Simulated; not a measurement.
# Cr2Ce2S3O2, a composed functional: a self-consistent calculation at fixed positions

Program: an electronic-structure code (development build), plane waves with its own PAW datasets. The cell is a crystal's, with a point defect. It was generated, and needn't be a real material.

## Input

Lengths are in Å, energies in eV and positions fractional. Keys for the starting density, mixing and convergence are left out.

```yaml
crystal:
  lattice:
    - [-0.009918, 0.005576, 3.789487]
    - [-0.000928, -8.048463, -0.011998]
    - [5.870274, 0.010635, 1.879318]
  atoms:
    - { symbol: Cr, position: [0.520217, 0.494194, 0.014193] }
    - { symbol: Cr, position: [0.007346, 0.985708, 0.958724] }
    - { symbol: Ce, position: [0.288318, 0.81751, 0.468216] }
    - { symbol: Ce, position: [0.72243, 0.225682, 0.548673] }
    - { symbol: S, position: [0.507902, 0.789501, 0.9337] }
    - { symbol: S, position: [0.508219, 0.214778, 0.07291] }
    - { symbol: O, position: [0.881378, 0.940974, 0.30381] }
    - { symbol: O, position: [0.20752, 0.047049, 0.630092] }
    - { symbol: S, position: [0.946294, 0.5263, 0.254359] }
kpoints:
  mp_grid: { grid: [5, 3, 3], shift: [0.0, 0.5, 0.5] }
magnetization:
  spin_polarized: false
scf:
  occupations: { method: gaussian, width: 0.0329 }
  lower_state_search: standard
hamiltonian:
  pseudopotentials: { kind: paw }
  xc: { exchange: r2scan, correlation: pbesol }
basis:
  ecutwfc: 500
```

## Result

- Free energy: -23846.5463 eV per cell, -2649.6163 eV per atom (its zero depends on the PAW datasets)
- Energy extrapolated to zero smearing: -23846.5396 eV per cell
- Valence electrons: 82
- k-points at the start of the run: 23
- Spin: not polarised

Electrons near each atom are the smooth valence density's integral over a sphere (radii in Å: Cr 1.40, Ce 1.40, S 1.32, O 0.95). The spheres may overlap, only waves up to 11 Å⁻¹ are summed, and the values aren't ionic charges.

| Atom | Electrons |
|---|---|
| Cr 1 | 13.32 |
| Cr 2 | 13.32 |
| Ce 3 | 9.39 |
| Ce 4 | 9.20 |
| S 5 | 5.42 |
| S 6 | 5.41 |
| O 7 | 5.71 |
| O 8 | 5.83 |
| S 9 | 5.45 |

Long-wave Fourier components of the smooth valence density, as its integral over the cell times exp(-iG·r), in electrons:

| h k l | d, Å | Re | Im |
|---|---|---|---|
| 0 1 0 | 8.048 | 13.8 | 1.21 |
| 0 0 1 | 5.875 | 10.1 | -3.37 |
| 0 1 -1 | 4.749 | -11.4 | -5.69 |
| 0 1 1 | 4.742 | -4.41 | 8.45 |
| 0 2 0 | 4.024 | 15.7 | 5.40 |
| 1 0 0 | 3.612 | -0.97 | 1.07 |
| 1 0 1 | 3.601 | -1.14 | 1.18 |
| 0 2 -1 | 3.322 | 14.8 | 3.48 |
| 0 2 1 | 3.318 | 22.0 | -1.47 |
| 1 -1 0 | 3.298 | 11.9 | -7.83 |
| 1 1 0 | 3.292 | 26.4 | -2.89 |
| 1 -1 1 | 3.291 | 25.5 | 2.07 |
| 1 1 1 | 3.283 | 16.9 | 6.29 |
| 0 0 2 | 2.938 | 21.6 | 0.59 |

This state isn't known to be the ground state.
